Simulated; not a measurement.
# ScSe, PBE: a self-consistent calculation at fixed positions

Program: an electronic-structure code (development build), plane waves with its own PAW datasets. The cell is a known structure type with other elements put in, then strained and with its atoms displaced. It was generated, and needn't be a real material.

## Input

Lengths are in Å, energies in eV and positions fractional. Keys for the starting density, mixing and convergence are left out.

```yaml
crystal:
  lattice:
    - [-0.078171, 2.697851, 2.652144]
    - [2.679605, -0.070314, 2.644287]
    - [2.639374, 2.649763, -0.030083]
  atoms:
    - { symbol: Sc, position: [0.514438, 0.460985, 0.445766] }
    - { symbol: Se, position: [0.011346, 0.035587, 0.980779] }
kpoints:
  mp_grid: { grid: [6, 6, 6], shift: [0.5, 0.0, 0.5] }
magnetization:
  spin_polarized: false
scf:
  occupations: { method: fermi_dirac }
  lower_state_search: "off"
hamiltonian:
  pseudopotentials: { kind: paw }
  xc: pbe
basis:
  ecutwfc: 420
```

## Result

- Free energy: -7607.5951 eV per cell, -3803.7976 eV per atom (its zero depends on the PAW datasets)
- Energy extrapolated to zero smearing: -7607.5698 eV per cell
- Valence electrons: 27
- k-points at the start of the run: 108
- Spin: not polarised

Electrons near each atom are the smooth valence density's integral over a sphere (radii in Å: Sc 1.40, Se 1.40). The spheres may overlap, only waves up to 11 Å⁻¹ are summed, and the values aren't ionic charges.

| Atom | Electrons |
|---|---|
| Sc 1 | 9.78 |
| Se 2 | 15.38 |

Long-wave Fourier components of the smooth valence density, as the integral over the cell of the density times exp(-iG·r), in electrons:

| h k l | d, Å | Re | Im |
|---|---|---|---|
| 1 0 0 | 3.157 | 4.68 | -0.20 |
| 0 1 0 | 3.144 | 4.58 | -4.15 |
| 0 0 1 | 3.084 | 4.93 | -0.85 |
| 1 1 1 | 3.038 | 5.20 | -5.03 |
| 1 0 1 | 2.707 | 15.8 | 1.94 |
| 0 1 1 | 2.696 | 14.9 | 2.17 |
| 1 1 0 | 2.663 | 15.2 | -2.02 |
| 1 -1 0 | 1.954 | 11.2 | -0.14 |
| 1 0 -1 | 1.909 | 10.7 | -3.00 |
| 0 1 -1 | 1.907 | 10.8 | -2.87 |
| 2 1 1 | 1.890 | 10.6 | -0.31 |
| 1 2 1 | 1.881 | 9.49 | -0.32 |
| 1 1 2 | 1.870 | 9.74 | 2.36 |
| 1 -1 1 | 1.651 | 3.03 | 1.73 |

This state isn't known to be the ground state.
